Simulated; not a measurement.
# AgCl, Hartree-Fock: a self-consistent calculation at fixed positions

Program: an electronic-structure code (development build), plane waves with its own PAW datasets. The cell matches entry 9008597 of the Crystallography Open Database, at 1.038 times its volume per atom.

## Input

Lengths are in Å, energies in eV and positions fractional. Keys for the starting density, mixing and convergence are left out.

```yaml
crystal:
  lattice:
    - [0.0, 2.769554, 2.769554]
    - [2.769554, 0.0, 2.769554]
    - [2.769554, 2.769554, 0.0]
  atoms:
    - { symbol: Ag, position: [0.5, 0.5, 0.5] }
    - { symbol: Cl, position: [0.0, 0.0, 0.0] }
kpoints:
  mp_grid: { grid: [3, 3, 3], shift: [0, 0, 0] }
magnetization:
  spin_polarized: false
scf:
  occupations: { method: fermi_dirac }
hamiltonian:
  pseudopotentials: { kind: paw }
  xc: hf
basis:
  ecutwfc: 420
```

## Result

The hybrid ran on the mesh above. Its free energy and density were then corrected to a 6×6×6 mesh, by adding the change that a PBE run showed between the two meshes.

- Free energy: -8600.2522 eV per cell, -4300.1261 eV per atom (its zero depends on the PAW datasets)
- Valence electrons: 26
- k-points at the start of the run: 4
- Spin: not polarised

Electrons near each atom are the smooth valence density's integral over a sphere (radii in Å: Ag 1.40, Cl 1.28). The spheres may overlap, only waves up to 11 Å⁻¹ are summed, and the values aren't ionic charges.

| Atom | Electrons |
|---|---|
| Ag 1 | 17.89 |
| Cl 2 | 6.32 |

Long-wave Fourier components of the smooth valence density, as its integral over the cell times exp(-iG·r), in electrons:

| h k l | d, Å | Re | Im |
|---|---|---|---|
| 0 0 1 | 3.198 | -9.43 | 0.00 |
| 0 1 0 | 3.198 | -9.43 | 0.00 |
| 1 0 0 | 3.198 | -9.43 | 0.00 |
| 1 1 1 | 3.198 | -9.43 | 0.00 |
| 0 1 1 | 2.770 | 15.2 | 0.00 |
| 1 0 1 | 2.770 | 15.2 | 0.00 |
| 1 1 0 | 2.770 | 15.2 | 0.00 |
| 0 1 -1 | 1.958 | 9.57 | 0.00 |
| 1 0 -1 | 1.958 | 9.57 | 0.00 |
| 1 1 2 | 1.958 | 9.57 | 0.00 |
| 1 -1 0 | 1.958 | 9.57 | 0.00 |
| 1 2 1 | 1.958 | 9.57 | 0.00 |
| 2 1 1 | 1.958 | 9.57 | 0.00 |
| 0 1 2 | 1.670 | -5.87 | 0.00 |

This state isn't known to be the ground state.
